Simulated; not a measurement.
# Mo2S4, r2SCAN with spin-orbit coupling: a self-consistent calculation at fixed positions

Program: an electronic-structure code (development build), plane waves with its own PAW datasets. The cell is strained, with displaced atoms. It was generated, and needn't be a real material.

## Input

Lengths are in Å, energies in eV and positions fractional. Keys for the starting density, mixing and convergence are left out.

```yaml
crystal:
  lattice:
    - [2.98692, 0.018003, 0.073874]
    - [-1.477869, 2.638354, -0.026428]
    - [0.294788, 0.04842, 12.809637]
  atoms:
    - { symbol: Mo, position: [0.333434, 0.650192, 0.250503] }
    - { symbol: Mo, position: [0.71958, 0.370047, 0.747049] }
    - { symbol: S, position: [0.301514, 0.623279, 0.622755] }
    - { symbol: S, position: [0.663197, 0.320319, 0.128257] }
    - { symbol: S, position: [0.336734, 0.667697, 0.876188] }
    - { symbol: S, position: [0.656384, 0.321135, 0.380179] }
kpoints:
  mp_grid: { grid: [7, 7, 2], shift: [0.5, 0.0, 0.0] }
magnetization:
  noncollinear: true
  spin_orbit: true
scf:
  occupations: { method: fermi_dirac, width: 0.1423 }
hamiltonian:
  pseudopotentials: { kind: paw_fr }
  xc: r2scan
total_charge: -2
basis:
  ecutwfc: 500
```

## Result

- Free energy: -13524.1843 eV per cell, -2254.0307 eV per atom (its zero depends on the PAW datasets)
- Energy extrapolated to zero smearing: -13524.0526 eV per cell
- Valence electrons: 54
- k-points at the start of the run: 50
- Spin: spinor wavefunctions, with every site's spin moment under 0.01 μB

Electrons near each atom are the smooth valence density's integral over a sphere (radii in Å: Mo 1.40, S 1.32). The spheres may overlap, only waves up to 11 Å⁻¹ are summed, and the values aren't ionic charges.

| Atom | Electrons |
|---|---|
| Mo 1 | 13.43 |
| Mo 2 | 13.47 |
| S 3 | 5.88 |
| S 4 | 5.85 |
| S 5 | 5.75 |
| S 6 | 5.74 |

Long-wave Fourier components of the smooth valence density, as its integral over the cell times exp(-iG·r), in electrons:

| h k l | d, Å | Re | Im |
|---|---|---|---|
| 0 0 1 | 12.798 | -0.54 | -0.03 |
| 0 0 2 | 6.399 | -23.8 | -0.36 |
| 0 0 3 | 4.266 | 0.15 | 0.12 |
| 0 0 4 | 3.200 | 4.95 | 1.09 |
| 0 1 0 | 2.647 | -12.9 | 0.04 |
| 1 0 0 | 2.613 | -8.46 | 0.51 |
| 0 1 1 | 2.596 | 5.80 | -0.76 |
| 0 1 -1 | 2.588 | -4.91 | 1.49 |
| 1 -1 0 | 2.587 | -10.5 | 0.83 |
| 1 0 1 | 2.583 | -7.35 | 2.41 |
| 0 0 5 | 2.560 | -0.29 | 0.01 |
| 1 -1 1 | 2.554 | 6.37 | -0.83 |
| 1 0 -1 | 2.538 | 6.96 | -2.32 |
| 1 -1 -1 | 2.517 | -6.34 | 1.05 |

This state isn't known to be the ground state.
